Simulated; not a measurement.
# Sm2SO2, PBE0: a self-consistent calculation at fixed positions

Program: an electronic-structure code (development build), plane waves with its own PAW datasets. The cell is a known structure type with other elements put in, at an estimated volume. It was generated, and needn't be a real material.

## Input

Lengths are in Å, energies in eV and positions fractional. Keys for the starting density, mixing and convergence are left out.

```yaml
crystal:
  lattice:
    - [2.003077, 3.46943, 0.0]
    - [-2.003077, 3.46943, 0.0]
    - [0.0, 0.0, 6.925843]
  atoms:
    - { symbol: Sm, position: [0.3333, 0.3334, 0.29], spin: 5.0 }
    - { symbol: Sm, position: [0.6667, 0.6666, 0.71], spin: -5.0 }
    - { symbol: S, position: [0.0, 0.0, 0.0] }
    - { symbol: O, position: [0.3333, 0.3334, 0.64] }
    - { symbol: O, position: [0.6667, 0.6666, 0.36] }
kpoints:
  mp_grid: { grid: [5, 5, 3], shift: [0, 0, 0] }
magnetization:
  spin_polarized: true
scf:
  occupations: { method: fermi_dirac }
hamiltonian:
  pseudopotentials: { kind: paw }
  xc: pbe0
basis:
  ecutwfc: 420
```

## Result

- Free energy: -18537.4760 eV per cell, -3707.4952 eV per atom (its zero depends on the PAW datasets)
- Energy extrapolated to zero smearing: -18537.4760 eV per cell
- Valence electrons: 50
- k-points at the start of the run: 24
- Spin: collinear
- Total spin moment of the cell: about 0.0 μB

Electrons near each atom are the smooth valence density's integral over a sphere (radii in Å: Sm 1.40, S 1.32, O 0.95). The spheres may overlap, only waves up to 11 Å⁻¹ are summed, and the values aren't ionic charges. The spin moments are the program's own, from other spheres that don't overlap.

| Atom | Electrons | Spin moment, μB |
|---|---|---|
| Sm 1 | 13.51 | 4.92 |
| Sm 2 | 13.51 | -4.92 |
| S 3 | 5.36 | 0.00 |
| O 4 | 5.71 | 0.02 |
| O 5 | 5.71 | -0.02 |

Long-wave Fourier components of the smooth valence density, as its integral over the cell times exp(-iG·r), in electrons:

| h k l | d, Å | Re | Im |
|---|---|---|---|
| 0 0 1 | 6.926 | -8.85 | 0.00 |
| 0 1 0 | 3.469 | -11.5 | 0.00 |
| 1 1 0 | 3.469 | -11.4 | 0.00 |
| 1 0 0 | 3.469 | -11.4 | 0.00 |
| 0 0 2 | 3.463 | -15.5 | 0.00 |
| 0 1 1 | 3.102 | -0.42 | 0.00 |
| 0 1 -1 | 3.102 | 16.7 | 0.00 |
| 1 1 1 | 3.102 | 16.7 | 0.00 |
| 1 1 -1 | 3.102 | -0.43 | 0.00 |
| 1 0 1 | 3.102 | -0.43 | 0.00 |
| 1 0 -1 | 3.102 | 16.7 | 0.00 |
| 0 1 2 | 2.451 | 7.56 | 0.00 |
| 0 1 -2 | 2.451 | 9.23 | 0.00 |
| 1 0 2 | 2.451 | 7.55 | 0.00 |

This state isn't known to be the ground state. A hybrid can settle in a wrong state on a partly filled d or f shell, so these values are doubtful.
